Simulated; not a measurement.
# S4Nb2Li2Se, LDA +U: a self-consistent calculation at fixed positions

Program: an electronic-structure code (development build), plane waves with its own PAW datasets. The cell is a crystal's, with a point defect. It was generated, and needn't be a real material.

## Input

Lengths are in Å, energies in eV and positions fractional. Keys for the starting density, mixing and convergence are left out.

```yaml
crystal:
  lattice:
    - [1.660883, 2.94791, -0.007392]
    - [-1.717231, 2.980442, -0.010541]
    - [0.013583, -0.044661, 14.923767]
  atoms:
    - { symbol: S, position: [0.331983, 0.340952, 0.138926] }
    - { symbol: S, position: [0.679061, 0.656888, 0.640856] }
    - { symbol: S, position: [0.36415, 0.349599, 0.360579] }
    - { symbol: S, position: [0.653239, 0.676729, 0.861717] }
    - { symbol: Nb, position: [0.988857, 0.996618, 0.241722] }
    - { symbol: Nb, position: [0.965961, 0.00777, 0.75599] }
    - { symbol: Li, position: [0.991551, 0.975441, 0.00406] }
    - { symbol: Li, position: [0.02183, 0.988227, 0.499833] }
    - { symbol: Se, position: [0.368036, 0.317825, 0.933387] }
kpoints:
  mp_grid: { grid: [6, 6, 2], shift: [0.0, 0.0, 0.5] }
magnetization:
  spin_polarized: false
scf:
  occupations: { method: fermi_dirac }
  lower_state_search: "off"
hamiltonian:
  pseudopotentials: { kind: paw }
  xc: lda
  hubbard:
    projectors: all-electron-ortho-atomic
    sites: [{ species: Nb, l: d, u_eff: 3.4 }]
total_charge: 1
basis:
  ecutwfc: 420
```

## Result

- Free energy: -18155.9088 eV per cell, -2017.3232 eV per atom (its zero depends on the PAW datasets)
- Energy extrapolated to zero smearing: -18155.8375 eV per cell
- Valence electrons: 71
- k-points at the start of the run: 36
- Spin: not polarised

Electrons near each atom are the smooth valence density's integral over a sphere (radii in Å: S 1.32, Nb 1.40, Li 1.40, Se 1.40). The spheres may overlap, only waves up to 11 Å⁻¹ are summed, and the values aren't ionic charges.

| Atom | Electrons |
|---|---|
| S 1 | 5.40 |
| S 2 | 5.26 |
| S 3 | 5.24 |
| S 4 | 5.98 |
| Nb 5 | 11.18 |
| Nb 6 | 11.28 |
| Li 7 | 3.53 |
| Li 8 | 2.34 |
| Se 9 | 15.62 |

Eigenvalues of the Hubbard occupation matrices (for one spin):

- Nb 5 4d: 0.33 0.38 0.39 0.42 0.46
- Nb 6 4d: 0.35 0.38 0.38 0.42 0.53

Long-wave Fourier components of the smooth valence density, as its integral over the cell times exp(-iG·r), in electrons:

| h k l | d, Å | Re | Im |
|---|---|---|---|
| 0 0 1 | 14.924 | 15.5 | 6.32 |
| 0 0 2 | 7.462 | -11.4 | 10.5 |
| 0 0 3 | 4.974 | 1.94 | 12.6 |
| 0 0 4 | 3.731 | 5.82 | 12.7 |
| 0 0 5 | 2.985 | -2.43 | 9.39 |
| 1 1 0 | 2.964 | 8.28 | 12.2 |
| 0 1 0 | 2.959 | 7.03 | -9.40 |
| 1 0 0 | 2.911 | 3.89 | -5.89 |
| 1 1 -1 | 2.910 | -5.88 | 11.7 |
| 0 1 -1 | 2.905 | -1.14 | -7.16 |
| 1 1 1 | 2.904 | -1.17 | 7.04 |
| 0 1 1 | 2.900 | -5.12 | -10.2 |
| 1 0 -1 | 2.858 | -1.96 | -4.21 |
| 1 0 1 | 2.856 | -9.68 | -9.62 |

This state isn't known to be the ground state.
